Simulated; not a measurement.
# Bi8Ce4Hg4Au, BLYP: a self-consistent calculation at fixed positions

Program: an electronic-structure code (development build), plane waves with its own PAW datasets. The cell is a crystal's, with a point defect. It was generated, and needn't be a real material.

## Input

Lengths are in Å, energies in eV and positions fractional. Keys for the starting density, mixing and convergence are left out.

```yaml
crystal:
  lattice:
    - [9.326907, -0.046942, -0.029955]
    - [-0.023471, 4.652102, -0.015815]
    - [-0.03216, -0.033958, 10.157335]
  atoms:
    - { symbol: Bi, position: [0.1277, 0.271162, 0.834082] }
    - { symbol: Bi, position: [0.606362, 0.192093, 0.820439] }
    - { symbol: Bi, position: [0.362283, 0.718782, 0.156646] }
    - { symbol: Bi, position: [0.871415, 0.730226, 0.172574] }
    - { symbol: Ce, position: [0.3707, 0.784145, 0.778159] }
    - { symbol: Ce, position: [0.905004, 0.749312, 0.750505] }
    - { symbol: Ce, position: [0.12196, 0.235659, 0.23677] }
    - { symbol: Ce, position: [0.623031, 0.259132, 0.216074] }
    - { symbol: Bi, position: [0.381262, 0.2352, 0.48131] }
    - { symbol: Bi, position: [0.887747, 0.227223, 0.503886] }
    - { symbol: Bi, position: [0.109638, 0.734145, 0.488793] }
    - { symbol: Bi, position: [0.656649, 0.749401, 0.510476] }
    - { symbol: Hg, position: [0.352711, 0.288478, 3.6e-05] }
    - { symbol: Hg, position: [0.863861, 0.284094, 0.016331] }
    - { symbol: Hg, position: [0.120745, 0.730409, 0.966226] }
    - { symbol: Hg, position: [0.611732, 0.80129, 0.982805] }
    - { symbol: Au, position: [0.113752, 0.217858, 0.544737] }
kpoints:
  mp_grid: { grid: [2, 4, 2], shift: [0.5, 0.5, 0.0] }
magnetization:
  spin_polarized: false
scf:
  occupations: { method: fermi_dirac, width: 0.0102 }
  lower_state_search: "off"
hamiltonian:
  pseudopotentials: { kind: paw }
  xc: blyp
basis:
  ecutwfc: 420
```

## Result

- Free energy: -194309.8603 eV per cell, -11429.9918 eV per atom (its zero depends on the PAW datasets)
- Energy extrapolated to zero smearing: -194309.8584 eV per cell
- Valence electrons: 267
- k-points at the start of the run: 8
- Spin: not polarised

Electrons near each atom are the smooth valence density's integral over a sphere (radii in Å: Bi 1.40, Ce 1.40, Hg 1.40, Au 1.40). The spheres may overlap, only waves up to 11 Å⁻¹ are summed, and the values aren't ionic charges.

| Atom | Electrons |
|---|---|
| Bi 1 | 13.25 |
| Bi 2 | 13.14 |
| Bi 3 | 13.12 |
| Bi 4 | 13.07 |
| Ce 5 | 9.46 |
| Ce 6 | 9.42 |
| Ce 7 | 9.40 |
| Ce 8 | 9.37 |
| Bi 9 | 12.98 |
| Bi 10 | 13.52 |
| Bi 11 | 13.40 |
| Bi 12 | 12.88 |
| Hg 13 | 18.98 |
| Hg 14 | 18.85 |
| Hg 15 | 18.99 |
| Hg 16 | 18.92 |
| Au 17 | 18.97 |

Long-wave Fourier components of the smooth valence density, as its integral over the cell times exp(-iG·r), in electrons:

| h k l | d, Å | Re | Im |
|---|---|---|---|
| 0 0 1 | 10.157 | 34.8 | 8.59 |
| 1 0 0 | 9.326 | 18.1 | -14.7 |
| 1 0 -1 | 6.892 | -23.6 | 1.68 |
| 1 0 1 | 6.848 | -12.4 | 7.19 |
| 0 0 2 | 5.079 | 68.2 | -2.19 |
| 2 0 0 | 4.663 | 2.37 | -15.1 |
| 0 1 0 | 4.652 | 1.21 | -14.5 |
| 1 0 -2 | 4.472 | 2.58 | -1.05 |
| 1 0 2 | 4.448 | 17.5 | -14.0 |
| 2 0 -1 | 4.248 | -26.2 | 6.70 |
| 0 1 -1 | 4.240 | -13.5 | 5.84 |
| 2 0 1 | 4.228 | 14.6 | 19.5 |
| 0 1 1 | 4.218 | -4.03 | 21.1 |
| 1 -1 0 | 4.180 | 4.32 | 13.7 |

This state isn't known to be the ground state.
